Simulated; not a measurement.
# Os4Ge8Tb4, a composed functional: a self-consistent calculation at fixed positions

Program: an electronic-structure code (development build), plane waves with its own PAW datasets. The cell is a known structure type with other elements put in, at an estimated volume. It was generated, and needn't be a real material.

## Input

Lengths are in Å, energies in eV and positions fractional. Keys for the starting density, mixing and convergence are left out.

```yaml
crystal:
  lattice:
    - [0.0, 0.0, 8.769439]
    - [4.238569, 0.0, 0.0]
    - [2.119284, 7.933055, -4.38472]
  atoms:
    - { symbol: Os, position: [0.3962, 0.3553, 0.2894] }
    - { symbol: Os, position: [0.1068, 0.6447, 0.7106] }
    - { symbol: Os, position: [0.6038, 0.6447, 0.7106] }
    - { symbol: Os, position: [0.8932, 0.3553, 0.2894] }
    - { symbol: Ge, position: [0.6443, 0.2026, 0.5948] }
    - { symbol: Ge, position: [0.0495, 0.7974, 0.4052] }
    - { symbol: Ge, position: [0.3557, 0.7974, 0.4052] }
    - { symbol: Ge, position: [0.9505, 0.2026, 0.5948] }
    - { symbol: Ge, position: [0.5739, 0.4261, 0.1478] }
    - { symbol: Ge, position: [0.4261, 0.5739, 0.8522] }
    - { symbol: Tb, position: [0.2575, 0.0, 0.0] }
    - { symbol: Tb, position: [0.7425, 0.0, 0.0] }
    - { symbol: Ge, position: [0.0761, 0.4239, 0.1522] }
    - { symbol: Ge, position: [0.9239, 0.5761, 0.8478] }
    - { symbol: Tb, position: [0.7106, 0.7894, 0.4212] }
    - { symbol: Tb, position: [0.2894, 0.2106, 0.5788] }
kpoints:
  mp_grid: { grid: [3, 5, 3], shift: [0.0, 0.5, 0.0] }
magnetization:
  spin_polarized: false
scf:
  occupations: { method: gaussian, width: 0.0136 }
  lower_state_search: "off"
hamiltonian:
  pseudopotentials: { kind: paw }
  xc: { exchange: slater, correlation: pbe }
basis:
  ecutwfc: 420
```

## Result

- Free energy: -116185.5616 eV per cell, -7261.5976 eV per atom (its zero depends on the PAW datasets)
- Energy extrapolated to zero smearing: -116185.5479 eV per cell
- Valence electrons: 252
- k-points at the start of the run: 16
- Spin: not polarised

Electrons near each atom are the smooth valence density's integral over a sphere (radii in Å: Os 1.40, Ge 1.40, Tb 1.40). The spheres may overlap, only waves up to 11 Å⁻¹ are summed, and the values aren't ionic charges.

| Atom | Electrons |
|---|---|
| Os 1 | 15.10 |
| Os 2 | 15.10 |
| Os 3 | 15.10 |
| Os 4 | 15.10 |
| Ge 5 | 13.35 |
| Ge 6 | 13.35 |
| Ge 7 | 13.35 |
| Ge 8 | 13.35 |
| Ge 9 | 13.36 |
| Ge 10 | 13.36 |
| Tb 11 | 16.81 |
| Tb 12 | 16.81 |
| Ge 13 | 13.18 |
| Ge 14 | 13.18 |
| Tb 15 | 17.03 |
| Tb 16 | 17.03 |

Long-wave Fourier components of the smooth valence density, as its integral over the cell times exp(-iG·r), in electrons:

| h k l | d, Å | Re | Im |
|---|---|---|---|
| 0 0 1 | 7.933 | -22.9 | 0.00 |
| 1 0 -1 | 7.675 | -1.90 | 0.00 |
| 1 0 0 | 7.675 | -1.90 | 0.00 |
| 1 0 1 | 4.529 | -2.49 | 0.00 |
| 1 0 -2 | 4.529 | -2.49 | 0.00 |
| 2 0 -1 | 4.385 | -18.4 | 0.00 |
| 0 1 0 | 4.095 | -20.4 | 0.00 |
| 0 1 1 | 4.095 | -20.4 | 0.00 |
| 0 0 2 | 3.966 | 5.53 | 0.00 |
| 2 0 -2 | 3.838 | -2.27 | 0.00 |
| 2 0 0 | 3.838 | -2.27 | 0.00 |
| 1 1 0 | 3.816 | -3.25 | 0.00 |
| 1 -1 -1 | 3.816 | -3.25 | 0.00 |
| 1 1 -1 | 3.439 | 2.07 | 0.00 |

This state isn't known to be the ground state.
